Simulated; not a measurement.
# PBO4, r2SCAN: a self-consistent calculation at fixed positions

Program: an electronic-structure code (development build), plane waves with its own PAW datasets. The cell is a known structure type with other elements put in, at an estimated volume, with no exact symmetry. It was generated, and needn't be a real material.

## Input

Lengths are in Å, energies in eV and positions fractional. Keys for the starting density, mixing and convergence are left out.

```yaml
crystal:
  lattice:
    - [0.08007554, 4.23819839, -0.0180544]
    - [4.24517748, 0.08007554, -0.02314807]
    - [2.18036668, 2.17297401, -3.2998186]
  atoms:
    - { symbol: P, position: [0.002732, 0.011353, 0.982636] }
    - { symbol: B, position: [0.763192, 0.259063, 0.500702] }
    - { symbol: O, position: [0.388628, 0.282551, 0.743489] }
    - { symbol: O, position: [0.703297, 0.120556, 0.266947] }
    - { symbol: O, position: [0.858948, 0.000576, 0.728701] }
    - { symbol: O, position: [0.022701, 0.607776, 0.260814] }
kpoints:
  mp_grid: { grid: [5, 5, 6], shift: [0.0, 0.5, 0.5] }
magnetization:
  spin_polarized: false
scf:
  occupations: { method: fermi_dirac }
  lower_state_search: "off"
hamiltonian:
  pseudopotentials: { kind: paw }
  xc: r2scan
basis:
  ecutwfc: 500
```

## Result

- Free energy: -3193.7901 eV per cell, -532.2983 eV per atom (its zero depends on the PAW datasets)
- Energy extrapolated to zero smearing: -3193.7901 eV per cell
- Valence electrons: 32
- k-points at the start of the run: 75
- Spin: not polarised

Electrons near each atom are the smooth valence density's integral over a sphere (radii in Å: P 1.39, B 1.15, O 0.95). The spheres may overlap, only waves up to 11 Å⁻¹ are summed, and the values aren't ionic charges.

| Atom | Electrons |
|---|---|
| P 1 | 9.38 |
| B 2 | 5.82 |
| O 3 | 6.09 |
| O 4 | 6.01 |
| O 5 | 6.18 |
| O 6 | 6.09 |

Long-wave Fourier components of the smooth valence density, as its integral over the cell times exp(-iG·r), in electrons:

| h k l | d, Å | Re | Im |
|---|---|---|---|
| 0 1 1 | 3.580 | 5.89 | 5.93 |
| 1 0 1 | 3.571 | 4.79 | -6.17 |
| 0 1 0 | 3.545 | 5.53 | -6.66 |
| 1 0 0 | 3.545 | 4.86 | 5.99 |
| 0 0 1 | 3.279 | -1.15 | 0.16 |
| 1 1 1 | 3.056 | -0.02 | 0.67 |
| 1 -1 0 | 2.943 | -1.06 | 0.79 |
| 1 1 2 | 2.251 | 1.59 | -12.1 |
| 1 1 0 | 2.220 | 0.92 | 11.4 |
| 1 -1 -1 | 2.192 | 1.86 | -11.3 |
| 1 -1 1 | 2.188 | 0.61 | 10.6 |
| 0 2 1 | 2.121 | -7.11 | -0.24 |
| 2 0 1 | 2.118 | -8.07 | -0.95 |
| 0 1 2 | 1.952 | -2.00 | 2.11 |

This state isn't known to be the ground state.
